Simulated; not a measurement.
# Lu4Zn4, r2SCAN: a self-consistent calculation at fixed positions

Program: an electronic-structure code (development build), plane waves with its own PAW datasets. The cell is strained, with displaced atoms. It was generated, and needn't be a real material.

## Input

Lengths are in Å, energies in eV and positions fractional. Keys for the starting density, mixing and convergence are left out.

```yaml
crystal:
  lattice:
    - [7.126427, -0.017486, 0.003805]
    - [-0.017486, 7.083611, 0.022035]
    - [0.001902, 0.011018, 3.52405]
  atoms:
    - { symbol: Lu, position: [0.992302, 0.989884, 0.006104] }
    - { symbol: Lu, position: [0.008067, 0.503794, 0.970927] }
    - { symbol: Lu, position: [0.489295, 0.992401, 0.016273] }
    - { symbol: Lu, position: [0.498449, 0.492967, 0.001112] }
    - { symbol: Zn, position: [0.248639, 0.247263, 0.504988] }
    - { symbol: Zn, position: [0.251946, 0.752872, 0.51258] }
    - { symbol: Zn, position: [0.748621, 0.25782, 0.509253] }
    - { symbol: Zn, position: [0.755234, 0.74137, 0.498643] }
kpoints:
  mp_grid: { grid: [3, 3, 5], shift: [0.5, 0.0, 0.0] }
magnetization:
  spin_polarized: false
scf:
  occupations: { method: fermi_dirac }
  lower_state_search: "off"
hamiltonian:
  pseudopotentials: { kind: paw }
  xc: r2scan
basis:
  ecutwfc: 500
```

## Result

- Free energy: -72280.3875 eV per cell, -9035.0484 eV per atom (its zero depends on the PAW datasets)
- Energy extrapolated to zero smearing: -72280.3004 eV per cell
- Valence electrons: 148
- k-points at the start of the run: 23
- Spin: not polarised

Electrons near each atom are the smooth valence density's integral over a sphere (radii in Å: Lu 1.40, Zn 1.40). The spheres may overlap, only waves up to 11 Å⁻¹ are summed, and the values aren't ionic charges.

| Atom | Electrons |
|---|---|
| Lu 1 | 22.82 |
| Lu 2 | 22.82 |
| Lu 3 | 22.82 |
| Lu 4 | 22.83 |
| Zn 5 | 11.30 |
| Zn 6 | 11.34 |
| Zn 7 | 11.27 |
| Zn 8 | 11.31 |

Long-wave Fourier components of the smooth valence density, as its integral over the cell times exp(-iG·r), in electrons:

| h k l | d, Å | Re | Im |
|---|---|---|---|
| 1 0 0 | 7.126 | 0.23 | -1.83 |
| 0 1 0 | 7.083 | -0.81 | 2.09 |
| 1 -1 0 | 5.036 | -0.03 | -2.57 |
| 1 1 0 | 5.011 | 0.03 | 1.44 |
| 2 0 0 | 3.563 | 37.6 | 3.33 |
| 0 2 0 | 3.542 | 37.6 | 4.85 |
| 0 0 1 | 3.524 | 37.3 | 2.13 |
| 2 -1 0 | 3.189 | 1.67 | 3.90 |
| 1 -2 0 | 3.178 | -0.28 | 0.58 |
| 2 1 0 | 3.177 | -0.85 | 7.12 |
| 1 2 0 | 3.165 | -0.11 | -3.20 |
| 0 1 1 | 3.163 | 0.95 | -3.96 |
| 1 0 1 | 3.160 | 0.21 | 3.04 |
| 1 0 -1 | 3.158 | -0.99 | -5.83 |

This state isn't known to be the ground state.
